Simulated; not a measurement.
# Cs2Al2F8, r2SCAN: a self-consistent calculation at fixed positions

Program: an electronic-structure code (development build), plane waves with its own PAW datasets. The cell is a known structure type with other elements put in, at an estimated volume. It was generated, and needn't be a real material.

## Input

Lengths are in Å, energies in eV and positions fractional. Keys for the starting density, mixing and convergence are left out.

```yaml
crystal:
  lattice:
    - [5.191582, 0.0, 0.0]
    - [0.0, 5.191582, 0.0]
    - [0.0, 0.0, 6.357427]
  atoms:
    - { symbol: Cs, position: [0.0, 0.5, 0.5] }
    - { symbol: Cs, position: [0.5, 0.0, 0.5] }
    - { symbol: Al, position: [0.0, 0.0, 0.0] }
    - { symbol: Al, position: [0.5, 0.5, 0.0] }
    - { symbol: F, position: [0.2801, 0.2199, 0.0] }
    - { symbol: F, position: [0.7801, 0.2801, 0.0] }
    - { symbol: F, position: [0.7199, 0.7801, 0.0] }
    - { symbol: F, position: [0.2199, 0.7199, 0.0] }
    - { symbol: F, position: [0.0, 0.0, 0.2771] }
    - { symbol: F, position: [0.5, 0.5, 0.7229] }
    - { symbol: F, position: [0.0, 0.0, 0.7229] }
    - { symbol: F, position: [0.5, 0.5, 0.2771] }
kpoints:
  mp_grid: { grid: [4, 4, 3], shift: [0.0, 0.0, 0.5] }
magnetization:
  spin_polarized: false
scf:
  occupations: { method: methfessel_paxton, width: 0.152 }
  lower_state_search: "off"
hamiltonian:
  pseudopotentials: { kind: paw }
  xc: r2scan
basis:
  ecutwfc: 500
```

## Result

- Free energy: -18951.1617 eV per cell, -1579.2635 eV per atom (its zero depends on the PAW datasets)
- Energy extrapolated to zero smearing: -18951.1617 eV per cell
- Valence electrons: 80
- k-points at the start of the run: 12
- Spin: not polarised

Electrons near each atom are the smooth valence density's integral over a sphere (radii in Å: Cs 1.40, Al 1.40, F 0.96). The spheres may overlap, only waves up to 11 Å⁻¹ are summed, and the values aren't ionic charges.

| Atom | Electrons |
|---|---|
| Cs 1 | 6.72 |
| Cs 2 | 6.72 |
| Al 3 | 4.48 |
| Al 4 | 4.48 |
| F 5 | 6.84 |
| F 6 | 6.84 |
| F 7 | 6.84 |
| F 8 | 6.84 |
| F 9 | 6.81 |
| F 10 | 6.81 |
| F 11 | 6.81 |
| F 12 | 6.81 |

Long-wave Fourier components of the smooth valence density, as the integral over the cell of the density times exp(-iG·r), in electrons:

| h k l | d, Å | Re | Im |
|---|---|---|---|
| 0 0 1 | 6.357 | 12.3 | 0.00 |
| 1 1 0 | 3.671 | 16.5 | 0.00 |
| 1 -1 0 | 3.671 | 16.5 | 0.00 |
| 1 1 1 | 3.179 | 2.94 | 0.00 |
| 1 1 -1 | 3.179 | 2.94 | 0.00 |
| 1 -1 1 | 3.179 | 2.94 | 0.00 |
| 1 -1 -1 | 3.179 | 2.94 | 0.00 |
| 0 0 2 | 3.179 | 8.71 | 0.00 |
| 0 2 0 | 2.596 | 6.01 | 0.00 |
| 2 0 0 | 2.596 | 6.01 | 0.00 |
| 0 2 1 | 2.403 | -24.1 | 0.00 |
| 0 2 -1 | 2.403 | -24.1 | 0.00 |
| 2 0 1 | 2.403 | -24.1 | 0.00 |
| 2 0 -1 | 2.403 | -24.1 | 0.00 |

This state isn't known to be the ground state.
